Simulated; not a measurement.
# LuSi2Ru2, a composed functional: a self-consistent calculation at fixed positions

Program: an electronic-structure code (development build), plane waves with its own PAW datasets. The cell is strained, with displaced atoms. It was generated, and needn't be a real material.

## Input

Lengths are in Å, energies in eV and positions fractional. Keys for the starting density, mixing and convergence are left out.

```yaml
crystal:
  lattice:
    - [-0.009906, 4.140889, -0.003117]
    - [4.133446, -0.009906, 0.005165]
    - [2.055889, 2.06904, -4.680165]
  atoms:
    - { symbol: Lu, position: [0.987908, 0.001571, 0.995255] }
    - { symbol: Si, position: [0.366973, 0.378679, 0.24258] }
    - { symbol: Si, position: [0.630934, 0.62394, 0.742207] }
    - { symbol: Ru, position: [0.761037, 0.243523, 0.502905] }
    - { symbol: Ru, position: [0.244312, 0.738817, 0.487346] }
kpoints:
  mp_grid: { grid: [5, 5, 4], shift: [0.0, 0.5, 0.0] }
magnetization:
  spin_polarized: false
scf:
  occupations: { method: fermi_dirac }
  lower_state_search: "off"
hamiltonian:
  pseudopotentials: { kind: paw }
  xc:
    exchange: { pbe: { weight: 1.0, kappa: 0.777, mu: 0.1563 } }
    correlation: lyp
basis:
  ecutwfc: 420
```

## Result

- Free energy: -27548.2197 eV per cell, -5509.6439 eV per atom (its zero depends on the PAW datasets)
- Energy extrapolated to zero smearing: -27548.1727 eV per cell
- Valence electrons: 65
- k-points at the start of the run: 51
- Spin: not polarised

Electrons near each atom are the smooth valence density's integral over a sphere (radii in Å: Lu 1.40, Si 1.40, Ru 1.40). The spheres may overlap, only waves up to 11 Å⁻¹ are summed, and the values aren't ionic charges.

| Atom | Electrons |
|---|---|
| Lu 1 | 22.85 |
| Si 2 | 4.11 |
| Si 3 | 4.12 |
| Ru 4 | 15.54 |
| Ru 5 | 15.54 |

Long-wave Fourier components of the smooth valence density, as its integral over the cell times exp(-iG·r), in electrons:

| h k l | d, Å | Re | Im |
|---|---|---|---|
| 0 0 1 | 4.681 | -4.93 | -0.17 |
| 1 0 1 | 3.789 | 14.1 | 1.87 |
| 1 0 0 | 3.785 | 18.0 | 1.44 |
| 0 1 0 | 3.785 | 16.3 | -0.19 |
| 0 1 1 | 3.778 | 18.2 | 0.41 |
| 1 -1 0 | 2.932 | 0.02 | 2.89 |
| 1 1 1 | 2.918 | 0.13 | 0.41 |
| 1 0 2 | 2.494 | 18.2 | 2.24 |
| 0 1 -1 | 2.494 | 15.4 | -0.66 |
| 1 0 -1 | 2.490 | 15.9 | 0.67 |
| 1 -1 1 | 2.488 | 30.9 | 1.08 |
| 0 1 2 | 2.488 | 14.2 | 0.61 |
| 1 -1 -1 | 2.482 | 30.7 | -0.79 |
| 1 1 0 | 2.477 | 30.7 | 1.61 |

This state isn't known to be the ground state.
